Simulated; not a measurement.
# WSr2O6Co, r2SCAN +U: a self-consistent calculation at fixed positions

Program: an electronic-structure code (development build), plane waves with its own PAW datasets. The cell matches entry 1541622 of the Crystallography Open Database, at 1.041 times its volume per atom.

## Input

Lengths are in Å, energies in eV and positions fractional. Keys for the starting density, mixing and convergence are left out.

```yaml
crystal:
  lattice:
    - [0.0, 4.005411, 4.005411]
    - [4.005411, 0.0, 4.005411]
    - [4.005411, 4.005411, 0.0]
  atoms:
    - { symbol: W, position: [0.0, 0.0, 0.0] }
    - { symbol: Sr, position: [0.25, 0.25, 0.25] }
    - { symbol: Sr, position: [0.75, 0.75, 0.75] }
    - { symbol: O, position: [0.75, 0.25, 0.25] }
    - { symbol: O, position: [0.25, 0.75, 0.25] }
    - { symbol: O, position: [0.25, 0.75, 0.75] }
    - { symbol: O, position: [0.75, 0.25, 0.75] }
    - { symbol: O, position: [0.25, 0.25, 0.75] }
    - { symbol: O, position: [0.75, 0.75, 0.25] }
    - { symbol: Co, position: [0.5, 0.5, 0.5] }
kpoints:
  mp_grid: { grid: [4, 4, 4], shift: [0.0, 0.0, 0.0] }
magnetization:
  spin_polarized: true
scf:
  occupations: { method: fermi_dirac }
hamiltonian:
  pseudopotentials: { kind: paw }
  xc: r2scan
  hubbard:
    projectors: all-electron-ortho-atomic
    sites:
      - { species: Co, l: d, u: 6.67, j: 0.6 }
      - { species: W, l: d, u: 2.72, j: 0.51 }
    double_counting: amf
basis:
  ecutwfc: 500
```

## Result

- Free energy: -26064.7213 eV per cell, -2606.4721 eV per atom (its zero depends on the PAW datasets)
- Energy extrapolated to zero smearing: -26064.7211 eV per cell
- Valence electrons: 87
- k-points at the start of the run: 36 (the crystal's symmetry wasn't imposed)
- Spin: collinear
- Total spin moment of the cell: about 1.0 μB

Electrons near each atom are the smooth valence density's integral over a sphere (radii in Å: W 1.40, Sr 1.40, O 0.95, Co 1.39). The spheres may overlap, only waves up to 11 Å⁻¹ are summed, and the values aren't ionic charges. The spin moments are the program's own, from other spheres that don't overlap.

| Atom | Electrons | Spin moment, μB |
|---|---|---|
| W 1 | 12.79 | 0.03 |
| Sr 2 | 7.96 | 0.00 |
| Sr 3 | 7.96 | 0.00 |
| O 4 | 5.75 | 0.01 |
| O 5 | 5.75 | 0.01 |
| O 6 | 5.75 | 0.01 |
| O 7 | 5.75 | 0.01 |
| O 8 | 5.75 | 0.00 |
| O 9 | 5.75 | 0.00 |
| Co 10 | 16.91 | 0.85 |

Long-wave Fourier components of the smooth valence density, as its integral over the cell times exp(-iG·r), in electrons:

| h k l | d, Å | Re | Im |
|---|---|---|---|
| 0 0 1 | 4.625 | -4.50 | 0.00 |
| 0 1 0 | 4.625 | -4.49 | 0.00 |
| 1 0 0 | 4.625 | -4.49 | 0.00 |
| 1 1 1 | 4.625 | -4.49 | 0.00 |
| 0 1 1 | 4.005 | 21.2 | 0.00 |
| 1 0 1 | 4.005 | 21.2 | 0.00 |
| 1 1 0 | 4.005 | 21.3 | 0.00 |
| 0 1 -1 | 2.832 | 18.6 | 0.00 |
| 1 0 -1 | 2.832 | 18.6 | 0.00 |
| 1 1 2 | 2.832 | 18.5 | 0.00 |
| 1 2 1 | 2.832 | 18.5 | 0.00 |
| 1 -1 0 | 2.832 | 18.5 | 0.00 |
| 2 1 1 | 2.832 | 18.5 | 0.00 |
| 0 1 2 | 2.415 | -5.66 | 0.00 |

This state isn't known to be the ground state.
